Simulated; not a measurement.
# SeRu, a composed functional: a self-consistent calculation at fixed positions

Program: an electronic-structure code (development build), plane waves with its own PAW datasets. The cell is a known structure type with other elements put in, at an estimated volume. It was generated, and needn't be a real material.

## Input

Lengths are in Å, energies in eV and positions fractional. Keys for the starting density, mixing and convergence are left out.

```yaml
crystal:
  lattice:
    - [0.0, 2.719, 2.719]
    - [2.719, 0.0, 2.719]
    - [2.719, 2.719, 0.0]
  atoms:
    - { symbol: Se, position: [0.5, 0.5, 0.5] }
    - { symbol: Ru, position: [0.0, 0.0, 0.0], spin: 2.0 }
kpoints:
  mp_grid: { grid: [6, 6, 6], shift: [0, 0, 0] }
magnetization:
  spin_polarized: true
scf:
  occupations: { method: methfessel_paxton, width: 0.0539 }
hamiltonian:
  pseudopotentials: { kind: paw }
  xc:
    exchange: pbe
    correlation: pbe
    exx: { coeff: 0.236, omega: 0.241 }
basis:
  ecutwfc: 420
```

## Result

- Free energy: -11349.7887 eV per cell, -5674.8943 eV per atom (its zero depends on the PAW datasets)
- Energy extrapolated to zero smearing: -11349.7887 eV per cell
- Valence electrons: 32
- k-points at the start of the run: 16
- Spin: collinear
- Total spin moment of the cell: about 2.0 μB

Electrons near each atom are the smooth valence density's integral over a sphere (radii in Å: Se 1.40, Ru 1.40). The spheres may overlap, only waves up to 11 Å⁻¹ are summed, and the values aren't ionic charges. The spin moments are the program's own, from other spheres that don't overlap.

| Atom | Electrons | Spin moment, μB |
|---|---|---|
| Se 1 | 15.06 | -0.04 |
| Ru 2 | 14.79 | 1.81 |

Long-wave Fourier components of the smooth valence density, as its integral over the cell times exp(-iG·r), in electrons:

| h k l | d, Å | Re | Im |
|---|---|---|---|
| 1 1 1 | 3.140 | -1.17 | 0.00 |
| 0 1 0 | 3.140 | -1.17 | 0.00 |
| 1 0 0 | 3.140 | -1.12 | 0.00 |
| 0 0 1 | 3.140 | -1.17 | 0.00 |
| 0 1 1 | 2.719 | 18.9 | 0.00 |
| 1 0 1 | 2.719 | 18.9 | 0.00 |
| 1 1 0 | 2.719 | 18.9 | 0.00 |
| 1 1 2 | 1.923 | 12.8 | 0.00 |
| 1 2 1 | 1.923 | 12.8 | 0.00 |
| 1 -1 0 | 1.923 | 13.0 | 0.00 |
| 2 1 1 | 1.923 | 13.0 | 0.00 |
| 0 1 -1 | 1.923 | 12.8 | 0.00 |
| 1 0 -1 | 1.923 | 13.0 | 0.00 |
| 1 2 0 | 1.640 | -2.43 | 0.00 |

This state isn't known to be the ground state.
